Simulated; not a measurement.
# GaHSnBa, a composed functional: a self-consistent calculation at fixed positions

Program: an electronic-structure code (development build), plane waves with its own PAW datasets. The cell matches entry 4124025 of the Crystallography Open Database, at 1.039 times its volume per atom.

## Input

Lengths are in Å, energies in eV and positions fractional. Keys for the starting density, mixing and convergence are left out.

```yaml
crystal:
  lattice:
    - [4.650916, 0.0, 0.0]
    - [-2.325458, 4.027812, 0.0]
    - [0.0, 0.0, 5.496031]
  atoms:
    - { symbol: Ga, position: [0.6667, 0.3333, 0.5877] }
    - { symbol: H, position: [0.6667, 0.3333, 0.9092] }
    - { symbol: Sn, position: [0.3333, 0.6667, 0.4594] }
    - { symbol: Ba, position: [0.0, 0.0, 0.0] }
kpoints:
  mp_grid: { grid: [5, 5, 4], shift: [0.0, 0.0, 0.0] }
magnetization:
  spin_polarized: false
scf:
  occupations: { method: tetrahedron }
  lower_state_search: "off"
hamiltonian:
  pseudopotentials: { kind: paw }
  xc: { exchange: r2scan, correlation: pbe }
basis:
  ecutwfc: 500
```

## Result

- Free energy: -15810.3430 eV per cell, -3952.5858 eV per atom (its zero depends on the PAW datasets)
- Valence electrons: 38
- k-points at the start of the run: 33
- Spin: not polarised

Electrons near each atom are the smooth valence density's integral over a sphere (radii in Å: Ga 1.40, H 0.66, Sn 1.40, Ba 1.40). The spheres may overlap, only waves up to 11 Å⁻¹ are summed, and the values aren't ionic charges.

| Atom | Electrons |
|---|---|
| Ga 1 | 12.00 |
| H 2 | 0.66 |
| Sn 3 | 12.27 |
| Ba 4 | 7.33 |

Long-wave Fourier components of the smooth valence density, as its integral over the cell times exp(-iG·r), in electrons:

| h k l | d, Å | Re | Im |
|---|---|---|---|
| 0 0 1 | 5.496 | -13.4 | 3.53 |
| 0 1 0 | 4.028 | -5.59 | -0.93 |
| 1 0 0 | 4.028 | -5.59 | 0.93 |
| 1 -1 0 | 4.028 | -5.59 | -0.93 |
| 0 1 1 | 3.249 | 18.4 | -2.44 |
| 0 1 -1 | 3.249 | 5.20 | 0.67 |
| 1 0 1 | 3.249 | 5.20 | -0.67 |
| 1 0 -1 | 3.249 | 18.4 | 2.44 |
| 1 -1 1 | 3.249 | 18.4 | -2.44 |
| 1 -1 -1 | 3.249 | 5.21 | 0.67 |
| 0 0 2 | 2.748 | 13.5 | -3.46 |
| 1 1 0 | 2.325 | 16.4 | 0.00 |
| 1 -2 0 | 2.325 | 16.4 | 0.00 |
| 2 -1 0 | 2.325 | 16.4 | 0.00 |

This state isn't known to be the ground state.
